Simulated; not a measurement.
# F6InPd, PBE with spin-orbit coupling: a self-consistent calculation at fixed positions

Program: an electronic-structure code (development build), plane waves with its own PAW datasets. The cell is a known structure type with other elements put in, then strained and with its atoms displaced. It was generated, and needn't be a real material.

## Input

Lengths are in Å, energies in eV and positions fractional. Keys for the starting density, mixing and convergence are left out.

```yaml
crystal:
  lattice:
    - [5.103197, 0.075622, -0.072886]
    - [-2.486108, 4.425753, 0.077149]
    - [-2.598589, 1.494426, 4.824889]
  atoms:
    - { symbol: F, position: [0.248575, 0.066526, 0.72947] }
    - { symbol: F, position: [0.907377, 0.41676, 0.748546] }
    - { symbol: F, position: [0.590743, 0.74558, 0.737201] }
    - { symbol: F, position: [0.728637, 0.919485, 0.226318] }
    - { symbol: F, position: [0.086849, 0.605525, 0.232024] }
    - { symbol: F, position: [0.402815, 0.237222, 0.249159] }
    - { symbol: In, position: [0.488841, 0.48218, 0.493191] }
    - { symbol: Pd, position: [0.987598, 0.984271, 0.984018], spin: 1, spin_axis: [0.99979, 0.01482, -0.01428] }
kpoints:
  mp_grid: { grid: [4, 4, 4], shift: [0.5, 0.5, 0.5] }
magnetization:
  noncollinear: true
  spin_orbit: true
scf:
  occupations: { method: fermi_dirac }
hamiltonian:
  pseudopotentials: { kind: paw_fr }
  xc: pbe
total_charge: -1
basis:
  ecutwfc: 420
```

## Result

- Free energy: -17416.9164 eV per cell, -2177.1146 eV per atom (its zero depends on the PAW datasets)
- Energy extrapolated to zero smearing: -17416.9085 eV per cell
- Valence electrons: 74
- k-points at the start of the run: 64
- Spin: spinor wavefunctions
- Total spin moment of the cell: about (0.7, -1.2, 1.4) μB

Electrons near each atom are the smooth valence density's integral over a sphere (radii in Å: F 0.96, In 1.40, Pd 1.40). The spheres may overlap, only waves up to 11 Å⁻¹ are summed, and the values aren't ionic charges. The spin moments are the program's own, under a smooth weight round each atom that overlaps its neighbours', so an atom can show some of a neighbour's spin and they needn't add up to the total.

| Atom | Electrons | Spin moment (x, y, z), μB |
|---|---|---|
| F 1 | 6.73 | 0.04, -0.07, 0.08 |
| F 2 | 6.75 | 0.04, -0.07, 0.08 |
| F 3 | 6.75 | 0.06, -0.09, 0.10 |
| F 4 | 6.70 | 0.05, -0.08, 0.10 |
| F 5 | 6.79 | 0.06, -0.10, 0.12 |
| F 6 | 6.74 | 0.04, -0.07, 0.08 |
| In 7 | 11.78 | 0.01, -0.02, 0.02 |
| Pd 8 | 17.42 | 0.48, -0.79, 0.90 |

Long-wave Fourier components of the smooth valence density, as its integral over the cell times exp(-iG·r), in electrons:

| h k l | d, Å | Re | Im |
|---|---|---|---|
| 0 0 1 | 4.773 | 5.08 | 1.08 |
| 1 0 0 | 4.261 | 4.07 | 0.38 |
| 0 1 0 | 4.237 | 5.91 | 1.57 |
| 1 -1 -1 | 4.222 | 3.20 | -0.41 |
| 1 0 -1 | 3.829 | 24.2 | 0.28 |
| 0 1 1 | 3.819 | 21.4 | 3.76 |
| 1 -1 0 | 3.675 | 20.9 | -1.78 |
| 1 -1 -2 | 2.817 | 17.9 | -1.86 |
| 1 0 1 | 2.776 | 17.2 | 4.16 |
| 0 1 -1 | 2.766 | 17.4 | 1.83 |
| 1 1 0 | 2.603 | 1.75 | 2.18 |
| 2 -1 -1 | 2.550 | 4.04 | -0.45 |
| 1 -2 -1 | 2.537 | -0.81 | -2.28 |
| 1 0 -2 | 2.432 | 3.74 | -0.88 |

This state isn't known to be the ground state.
